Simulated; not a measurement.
# Fe2Y2As2, r2SCAN: a self-consistent calculation at fixed positions

Program: an electronic-structure code (development build), plane waves with its own PAW datasets. The cell is a known structure type with other elements put in, then strained and with its atoms displaced. It was generated, and needn't be a real material.

## Input

Lengths are in Å, energies in eV and positions fractional. Keys for the starting density, mixing and convergence are left out.

```yaml
crystal:
  lattice:
    - [4.203991, 0.003512, -0.005318]
    - [0.003512, 4.181765, 0.000992]
    - [-0.008942, 0.001668, 7.02882]
  atoms:
    - { symbol: Fe, position: [0.025507, 0.989967, 0.000647] }
    - { symbol: Fe, position: [0.503715, 0.48849, 0.007808] }
    - { symbol: "Y", position: [0.477127, 0.043052, 0.772149] }
    - { symbol: "Y", position: [0.014532, 0.523522, 0.239503] }
    - { symbol: As, position: [0.470906, 0.987913, 0.252715] }
    - { symbol: As, position: [0.983027, 0.481247, 0.751927] }
kpoints:
  mp_grid: { grid: [4, 4, 3], shift: [0.0, 0.5, 0.5] }
magnetization:
  spin_polarized: false
scf:
  occupations: { method: fermi_dirac, width: 0.0326 }
  lower_state_search: "off"
hamiltonian:
  pseudopotentials: { kind: paw }
  xc: r2scan
basis:
  ecutwfc: 500
```

## Result

- Free energy: -26421.2471 eV per cell, -4403.5412 eV per atom (its zero depends on the PAW datasets)
- Energy extrapolated to zero smearing: -26421.2437 eV per cell
- Valence electrons: 84
- k-points at the start of the run: 24
- Spin: not polarised

Electrons near each atom are the smooth valence density's integral over a sphere (radii in Å: Fe 1.40, Y 1.40, As 1.40). The spheres may overlap, only waves up to 11 Å⁻¹ are summed, and the values aren't ionic charges.

| Atom | Electrons |
|---|---|
| Fe 1 | 15.85 |
| Fe 2 | 15.83 |
| Y 3 | 9.17 |
| Y 4 | 9.13 |
| As 5 | 14.16 |
| As 6 | 14.13 |

Long-wave Fourier components of the smooth valence density, as its integral over the cell times exp(-iG·r), in electrons:

| h k l | d, Å | Re | Im |
|---|---|---|---|
| 0 0 1 | 7.029 | 31.9 | -0.86 |
| 1 0 0 | 4.204 | 0.00 | -4.46 |
| 0 1 0 | 4.182 | -0.12 | -1.50 |
| 1 0 -1 | 3.612 | 2.65 | -12.1 |
| 1 0 1 | 3.604 | -3.18 | 8.34 |
| 0 1 1 | 3.595 | 4.91 | -9.76 |
| 0 1 -1 | 3.593 | -4.65 | 9.09 |
| 0 0 2 | 3.514 | -9.51 | 0.21 |
| 1 1 0 | 2.967 | -6.73 | -3.47 |
| 1 -1 0 | 2.962 | -7.28 | -6.98 |
| 1 1 -1 | 2.735 | 20.5 | 0.40 |
| 1 1 1 | 2.732 | 20.9 | -1.05 |
| 1 -1 -1 | 2.732 | 20.1 | -3.57 |
| 1 -1 1 | 2.728 | 20.9 | -3.98 |

This state isn't known to be the ground state.
